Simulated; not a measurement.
# Na2C4Ag2N4, r2SCAN: a self-consistent calculation at fixed positions

Program: an electronic-structure code (development build), plane waves with its own PAW datasets. The cell is strained, with displaced atoms. It was generated, and needn't be a real material.

## Input

Lengths are in Å, energies in eV and positions fractional. Keys for the starting density, mixing and convergence are left out.

```yaml
crystal:
  lattice:
    - [-0.019068, 3.869926, 0.054174]
    - [3.277258, -1.951852, -0.068496]
    - [0.835488, -0.256317, -18.259507]
  atoms:
    - { symbol: Na, position: [0.981404, 0.012362, 0.252165] }
    - { symbol: Na, position: [0.034121, 0.007151, 0.747363] }
    - { symbol: C, position: [0.787783, 0.400399, 0.890841] }
    - { symbol: C, position: [0.402019, 0.603218, 0.608671] }
    - { symbol: C, position: [0.200354, 0.615179, 0.109134] }
    - { symbol: C, position: [0.57681, 0.378875, 0.389736] }
    - { symbol: Ag, position: [0.48759, 0.518357, 0.499902] }
    - { symbol: Ag, position: [0.013131, 0.513517, 0.997939] }
    - { symbol: "N", position: [0.687278, 0.329519, 0.825687] }
    - { symbol: "N", position: [0.354459, 0.657004, 0.671992] }
    - { symbol: "N", position: [0.308636, 0.689606, 0.1686] }
    - { symbol: "N", position: [0.624144, 0.306788, 0.328544] }
kpoints:
  mp_grid: { grid: [5, 6, 1], shift: [0.0, 0.0, 0.0] }
magnetization:
  spin_polarized: false
scf:
  occupations: { method: fermi_dirac }
  lower_state_search: "off"
hamiltonian:
  pseudopotentials: { kind: paw }
  xc: r2scan
basis:
  ecutwfc: 500
```

## Result

- Free energy: -20730.1460 eV per cell, -1727.5122 eV per atom (its zero depends on the PAW datasets)
- Energy extrapolated to zero smearing: -20730.1460 eV per cell
- Valence electrons: 92
- k-points at the start of the run: 16
- Spin: not polarised

Electrons near each atom are the smooth valence density's integral over a sphere (radii in Å: Na 1.40, C 1.06, Ag 1.40, N 1.02). The spheres may overlap, only waves up to 11 Å⁻¹ are summed, and the values aren't ionic charges.

| Atom | Electrons |
|---|---|
| Na 1 | 8.18 |
| Na 2 | 8.20 |
| C 3 | 4.26 |
| C 4 | 4.33 |
| C 5 | 4.60 |
| C 6 | 4.35 |
| Ag 7 | 18.05 |
| Ag 8 | 18.09 |
| N 9 | 5.13 |
| N 10 | 5.18 |
| N 11 | 5.35 |
| N 12 | 5.21 |

Long-wave Fourier components of the smooth valence density, as the integral over the cell of the density times exp(-iG·r), in electrons:

| h k l | d, Å | Re | Im |
|---|---|---|---|
| 0 0 1 | 18.242 | -0.23 | 0.30 |
| 0 0 2 | 9.121 | 11.2 | 0.27 |
| 0 0 3 | 6.081 | 0.74 | 0.12 |
| 0 0 4 | 4.561 | 28.4 | 0.58 |
| 0 0 5 | 3.648 | -1.18 | 1.51 |
| 1 -1 0 | 3.340 | 3.15 | 2.19 |
| 1 -1 -1 | 3.317 | -32.5 | -3.62 |
| 1 0 0 | 3.315 | 3.15 | -3.46 |
| 1 0 1 | 3.265 | 31.5 | 0.54 |
| 0 1 0 | 3.262 | -26.7 | 1.64 |
| 1 0 -1 | 3.258 | 31.9 | -0.10 |
| 1 -1 1 | 3.255 | -31.9 | -2.42 |
| 0 1 1 | 3.244 | -0.43 | -1.03 |
| 1 -1 -2 | 3.192 | -26.8 | 2.45 |

This state isn't known to be the ground state.
